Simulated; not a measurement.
# CaSnB2O6, r2SCAN: a self-consistent calculation at fixed positions

Program: an electronic-structure code (development build), plane waves with its own PAW datasets. The cell is strained, with displaced atoms. It was generated, and needn't be a real material.

## Input

Lengths are in Å, energies in eV and positions fractional. Keys for the starting density, mixing and convergence are left out.

```yaml
crystal:
  lattice:
    - [2.430688, 4.109368, 0.145353]
    - [-2.53937, 4.172116, 0.049118]
    - [-2.396962, 1.535498, 5.474856]
  atoms:
    - { symbol: Ca, position: [0.993, 0.000675, 0.014852] }
    - { symbol: Sn, position: [0.504015, 0.017555, 0.496397] }
    - { symbol: B, position: [0.245583, 0.52277, 0.720675] }
    - { symbol: B, position: [0.763921, 0.480029, 0.281303] }
    - { symbol: O, position: [0.499797, 0.236665, 0.71827] }
    - { symbol: O, position: [0.27055, 0.77398, 0.715458] }
    - { symbol: O, position: [0.939153, 0.547591, 0.732176] }
    - { symbol: O, position: [0.486971, 0.78194, 0.265878] }
    - { symbol: O, position: [0.72851, 0.226141, 0.268244] }
    - { symbol: O, position: [0.064774, 0.432839, 0.279571] }
kpoints:
  mp_grid: { grid: [4, 5, 4], shift: [0.5, 0.0, 0.0] }
magnetization:
  spin_polarized: false
scf:
  occupations: { method: methfessel_paxton, width: 0.0105 }
  lower_state_search: "off"
hamiltonian:
  pseudopotentials: { kind: paw }
  xc: r2scan
basis:
  ecutwfc: 500
```

## Result

- Free energy: -11594.9197 eV per cell, -1159.4920 eV per atom (its zero depends on the PAW datasets)
- Energy extrapolated to zero smearing: -11594.9197 eV per cell
- Valence electrons: 66
- k-points at the start of the run: 40
- Spin: not polarised

Electrons near each atom are the smooth valence density's integral over a sphere (radii in Å: Ca 1.40, Sn 1.40, B 1.15, O 0.95). The spheres may overlap, only waves up to 11 Å⁻¹ are summed, and the values aren't ionic charges.

| Atom | Electrons |
|---|---|
| Ca 1 | 8.45 |
| Sn 2 | 12.57 |
| B 3 | 5.74 |
| B 4 | 5.38 |
| O 5 | 5.94 |
| O 6 | 6.03 |
| O 7 | 5.88 |
| O 8 | 5.87 |
| O 9 | 6.00 |
| O 10 | 5.97 |

Long-wave Fourier components of the smooth valence density, as the integral over the cell of the density times exp(-iG·r), in electrons:

| h k l | d, Å | Re | Im |
|---|---|---|---|
| 0 0 1 | 5.483 | -9.36 | -1.05 |
| 0 1 1 | 4.159 | -5.36 | -0.53 |
| 1 0 0 | 4.134 | -4.89 | -0.02 |
| 1 1 0 | 3.968 | -3.99 | 1.09 |
| 0 1 0 | 3.833 | 6.37 | -1.69 |
| 1 1 1 | 3.767 | 6.05 | -1.52 |
| 1 0 -1 | 3.662 | 7.45 | 1.03 |
| 1 0 1 | 3.029 | 21.3 | 0.45 |
| 0 1 2 | 2.960 | 22.3 | -1.71 |
| 1 1 -1 | 2.850 | 20.8 | -0.90 |
| 0 0 2 | 2.741 | -13.8 | -1.67 |
| 1 1 2 | 2.635 | 1.15 | -0.95 |
| 0 1 -1 | 2.628 | 2.14 | 2.29 |
| 1 0 -2 | 2.522 | 1.48 | 0.29 |

This state isn't known to be the ground state.
